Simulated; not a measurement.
# Pb2SbTl, HSE06: a self-consistent calculation at fixed positions

Program: an electronic-structure code (development build), plane waves with its own PAW datasets. The cell is a known structure type with other elements put in, at an estimated volume. It was generated, and needn't be a real material.

## Input

Lengths are in Å, energies in eV and positions fractional. Keys for the starting density, mixing and convergence are left out.

```yaml
crystal:
  lattice:
    - [2.205292, 3.819676, 0.0]
    - [-2.205292, 3.819676, 0.0]
    - [0.0, -2.546447, 7.742365]
  atoms:
    - { symbol: Pb, position: [0.243, 0.243, 0.729] }
    - { symbol: Pb, position: [0.757, 0.757, 0.271] }
    - { symbol: Sb, position: [0.5, 0.5, 0.5] }
    - { symbol: Tl, position: [0.0, 0.0, 0.0] }
kpoints:
  mp_grid: { grid: [3, 3, 2], shift: [0, 0, 0] }
magnetization:
  spin_polarized: false
scf:
  occupations: { method: fermi_dirac }
hamiltonian:
  pseudopotentials: { kind: paw }
  xc: hse06
basis:
  ecutwfc: 420
```

## Result

The hybrid ran on the mesh above. Its free energy and density were then corrected to a 5×5×3 mesh, by adding the change that a PBE run showed between the two meshes.

- Free energy: -41756.0843 eV per cell, -10439.0211 eV per atom (its zero depends on the PAW datasets)
- Valence electrons: 56
- k-points at the start of the run: 8
- Spin: not polarised

Electrons near each atom are the smooth valence density's integral over a sphere (radii in Å: Pb 1.40, Sb 1.40, Tl 1.40). The spheres may overlap, only waves up to 11 Å⁻¹ are summed, and the values aren't ionic charges.

| Atom | Electrons |
|---|---|
| Pb 1 | 11.96 |
| Pb 2 | 11.96 |
| Sb 3 | 13.08 |
| Tl 4 | 11.23 |

Long-wave Fourier components of the smooth valence density, as its integral over the cell times exp(-iG·r), in electrons:

| h k l | d, Å | Re | Im |
|---|---|---|---|
| 0 0 1 | 7.742 | -5.31 | 0.00 |
| 0 0 2 | 3.871 | 1.34 | 0.00 |
| 1 0 0 | 3.769 | -1.20 | 0.00 |
| 0 1 0 | 3.769 | -1.20 | 0.00 |
| 1 1 -1 | 3.769 | -1.21 | 0.00 |
| 1 0 -1 | 3.628 | 0.79 | 0.00 |
| 0 1 -1 | 3.628 | 0.79 | 0.00 |
| 1 1 0 | 3.628 | 0.80 | 0.00 |
| 1 0 1 | 3.191 | 32.2 | 0.00 |
| 0 1 1 | 3.191 | 32.2 | 0.00 |
| 1 1 -2 | 3.191 | 32.2 | 0.00 |
| 0 1 -2 | 2.950 | 1.22 | 0.00 |
| 1 0 -2 | 2.950 | 1.22 | 0.00 |
| 1 1 1 | 2.950 | 1.20 | 0.00 |

This state isn't known to be the ground state.
